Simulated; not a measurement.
# Ge2ZnFNa4, a composed functional: a self-consistent calculation at fixed positions

Program: an electronic-structure code (development build), plane waves with its own PAW datasets. The cell is a crystal's, with a point defect. It was generated, and needn't be a real material.

## Input

Lengths are in Å, energies in eV and positions fractional. Keys for the starting density, mixing and convergence are left out.

```yaml
crystal:
  lattice:
    - [4.570496, 3.733608, 0.082013]
    - [4.645054, -3.825976, -0.027881]
    - [-0.032391, -0.081463, -5.515116]
  atoms:
    - { symbol: Ge, position: [0.776377, 0.232913, 0.750734] }
    - { symbol: Ge, position: [0.220093, 0.787987, 0.255833] }
    - { symbol: Zn, position: [0.49478, 0.526219, 0.994987] }
    - { symbol: F, position: [0.467318, 0.516639, 0.488858] }
    - { symbol: Na, position: [0.3129, 0.030499, 0.739185] }
    - { symbol: Na, position: [0.684951, 0.977449, 0.252836] }
    - { symbol: Na, position: [0.043035, 0.319069, 0.252593] }
    - { symbol: Na, position: [0.954078, 0.673505, 0.736884] }
kpoints:
  mp_grid: { grid: [3, 3, 3], shift: [0.0, 0.0, 0.5] }
magnetization:
  spin_polarized: false
scf:
  occupations: { method: gaussian, width: 0.0109 }
  lower_state_search: "off"
hamiltonian:
  pseudopotentials: { kind: paw }
  xc: { exchange: { rpw86: 0.37, rpbe: 0.63 }, correlation: lda }
total_charge: -1
basis:
  ecutwfc: 420
```

## Result

- Free energy: -18888.8363 eV per cell, -2361.1045 eV per atom (its zero depends on the PAW datasets)
- Energy extrapolated to zero smearing: -18888.8363 eV per cell
- Valence electrons: 84
- k-points at the start of the run: 14
- Spin: not polarised

Electrons near each atom are the smooth valence density's integral over a sphere (radii in Å: Ge 1.40, Zn 1.40, F 0.96, Na 1.40). The spheres may overlap, only waves up to 11 Å⁻¹ are summed, and the values aren't ionic charges.

| Atom | Electrons |
|---|---|
| Ge 1 | 12.84 |
| Ge 2 | 12.85 |
| Zn 3 | 11.17 |
| F 4 | 6.67 |
| Na 5 | 8.30 |
| Na 6 | 8.28 |
| Na 7 | 8.27 |
| Na 8 | 8.26 |

Long-wave Fourier components of the smooth valence density, as its integral over the cell times exp(-iG·r), in electrons:

| h k l | d, Å | Re | Im |
|---|---|---|---|
| 0 1 0 | 5.901 | -4.04 | 1.53 |
| 1 0 0 | 5.786 | -3.56 | -1.50 |
| 0 0 1 | 5.513 | 2.27 | -0.13 |
| 1 1 0 | 4.607 | 21.6 | -2.17 |
| 0 1 1 | 4.059 | 7.76 | -1.56 |
| 1 0 -1 | 4.053 | 8.77 | 1.70 |
| 0 1 -1 | 3.998 | -15.2 | 1.88 |
| 1 0 1 | 3.932 | -16.7 | 1.49 |
| 1 -1 0 | 3.778 | -11.5 | 2.04 |
| 1 1 -1 | 3.557 | 2.07 | -1.19 |
| 1 1 1 | 3.514 | 5.26 | -2.45 |
| 1 -1 -1 | 3.160 | -16.0 | 1.37 |
| 1 -1 1 | 3.075 | 23.0 | 0.60 |
| 0 2 0 | 2.951 | -0.02 | -2.49 |

This state isn't known to be the ground state.
